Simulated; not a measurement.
# P6Sn2, revPBE: a self-consistent calculation at fixed positions

Program: an electronic-structure code (development build), plane waves with its own PAW datasets. The cell is strained, with displaced atoms. It was generated, and needn't be a real material.

## Input

Lengths are in Å, energies in eV and positions fractional. Keys for the starting density, mixing and convergence are left out.

```yaml
crystal:
  lattice:
    - [3.609626, 2.183228, 3.562796]
    - [-3.527201, 2.234257, 3.444999]
    - [0.085406, -4.328168, 3.449606]
  atoms:
    - { symbol: P, position: [0.796198, 0.250634, 0.798077] }
    - { symbol: P, position: [0.798204, 0.784361, 0.286544] }
    - { symbol: P, position: [0.234262, 0.805205, 0.782451] }
    - { symbol: P, position: [0.218517, 0.728154, 0.20839] }
    - { symbol: P, position: [0.72621, 0.199105, 0.192552] }
    - { symbol: P, position: [0.18871, 0.205223, 0.738471] }
    - { symbol: Sn, position: [0.270181, 0.254071, 0.22235] }
    - { symbol: Sn, position: [0.747262, 0.775028, 0.741218] }
kpoints:
  mp_grid: { grid: [4, 4, 4], shift: [0.5, 0.5, 0.0] }
magnetization:
  spin_polarized: false
scf:
  occupations: { method: gaussian, width: 0.0229 }
  lower_state_search: "off"
hamiltonian:
  pseudopotentials: { kind: paw }
  xc: revpbe
basis:
  ecutwfc: 420
```

## Result

- Free energy: -16607.9393 eV per cell, -2075.9924 eV per atom (its zero depends on the PAW datasets)
- Energy extrapolated to zero smearing: -16607.9393 eV per cell
- Valence electrons: 58
- k-points at the start of the run: 32
- Spin: not polarised

Electrons near each atom are the smooth valence density's integral over a sphere (radii in Å: P 1.39, Sn 1.40). The spheres may overlap, only waves up to 11 Å⁻¹ are summed, and the values aren't ionic charges.

| Atom | Electrons |
|---|---|
| P 1 | 4.81 |
| P 2 | 4.63 |
| P 3 | 4.64 |
| P 4 | 4.55 |
| P 5 | 4.74 |
| P 6 | 4.81 |
| Sn 7 | 12.30 |
| Sn 8 | 12.27 |

Long-wave Fourier components of the smooth valence density, as its integral over the cell times exp(-iG·r), in electrons:

| h k l | d, Å | Re | Im |
|---|---|---|---|
| 0 0 1 | 5.499 | 4.33 | 0.34 |
| 1 0 0 | 5.436 | 2.37 | 0.10 |
| 0 1 0 | 5.347 | 5.09 | -0.14 |
| 1 1 0 | 4.116 | -13.9 | 3.23 |
| 1 0 1 | 4.064 | -14.6 | 0.03 |
| 0 1 1 | 3.932 | -13.9 | -0.72 |
| 0 1 -1 | 3.742 | 13.8 | -5.38 |
| 1 0 -1 | 3.695 | 13.8 | -4.07 |
| 1 -1 0 | 3.567 | 14.0 | 0.61 |
| 1 1 1 | 3.484 | 7.30 | 0.56 |
| 1 1 -1 | 3.134 | -3.17 | -0.03 |
| 1 -1 1 | 3.033 | -3.66 | 0.12 |
| 1 -1 -1 | 2.953 | 0.69 | -0.39 |
| 0 0 2 | 2.750 | -22.1 | -3.24 |

This state isn't known to be the ground state.
